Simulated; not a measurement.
# ErIn5Ni, PBE: a self-consistent calculation at fixed positions

Program: an electronic-structure code (development build), plane waves with its own PAW datasets. The cell is a known structure type with other elements put in, then strained and with its atoms displaced. It was generated, and needn't be a real material.

## Input

Lengths are in Å, energies in eV and positions fractional. Keys for the starting density, mixing and convergence are left out.

```yaml
crystal:
  lattice:
    - [4.647096, 0.013809, -0.06527]
    - [0.013809, 4.629654, -0.048646]
    - [-0.106416, -0.079313, 7.250741]
  atoms:
    - { symbol: Er, position: [0.033326, 0.967337, 0.011629] }
    - { symbol: In, position: [0.468492, 0.450159, 0.013654] }
    - { symbol: In, position: [0.555285, 0.009001, 0.278246] }
    - { symbol: In, position: [0.988648, 0.505699, 0.303778] }
    - { symbol: In, position: [0.544991, 0.022644, 0.685019] }
    - { symbol: In, position: [0.051127, 0.515069, 0.678501] }
    - { symbol: Ni, position: [0.968272, 0.973997, 0.512228] }
kpoints:
  mp_grid: { grid: [4, 4, 3], shift: [0.5, 0.0, 0.0] }
magnetization:
  spin_polarized: false
scf:
  occupations: { method: fermi_dirac }
  lower_state_search: "off"
hamiltonian:
  pseudopotentials: { kind: paw }
  xc: pbe
basis:
  ecutwfc: 420
```

## Result

- Free energy: -45916.0349 eV per cell, -6559.4336 eV per atom (its zero depends on the PAW datasets)
- Energy extrapolated to zero smearing: -45915.7483 eV per cell
- Valence electrons: 105
- k-points at the start of the run: 24
- Spin: not polarised

Electrons near each atom are the smooth valence density's integral over a sphere (radii in Å: Er 1.40, In 1.40, Ni 1.38). The spheres may overlap, only waves up to 11 Å⁻¹ are summed, and the values aren't ionic charges.

| Atom | Electrons |
|---|---|
| Er 1 | 20.10 |
| In 2 | 11.56 |
| In 3 | 11.62 |
| In 4 | 11.58 |
| In 5 | 11.55 |
| In 6 | 11.56 |
| Ni 7 | 17.78 |

Long-wave Fourier components of the smooth valence density, as its integral over the cell times exp(-iG·r), in electrons:

| h k l | d, Å | Re | Im |
|---|---|---|---|
| 0 0 1 | 7.247 | -0.91 | -2.43 |
| 1 0 0 | 4.646 | 23.8 | 1.18 |
| 0 1 0 | 4.629 | 23.7 | 2.51 |
| 1 0 -1 | 3.963 | -12.6 | -9.23 |
| 0 1 -1 | 3.939 | -5.52 | -2.19 |
| 0 1 1 | 3.864 | -5.44 | -1.31 |
| 1 0 1 | 3.861 | -5.94 | -8.49 |
| 0 0 2 | 3.624 | 12.8 | -10.9 |
| 1 1 0 | 3.288 | 5.21 | 18.6 |
| 1 -1 0 | 3.270 | 4.44 | -2.17 |
| 1 1 -1 | 3.035 | 21.0 | -5.04 |
| 1 -1 -1 | 2.986 | 18.6 | -8.61 |
| 1 -1 1 | 2.975 | 15.2 | -8.28 |
| 1 1 1 | 2.955 | 14.5 | -3.44 |

This state isn't known to be the ground state.
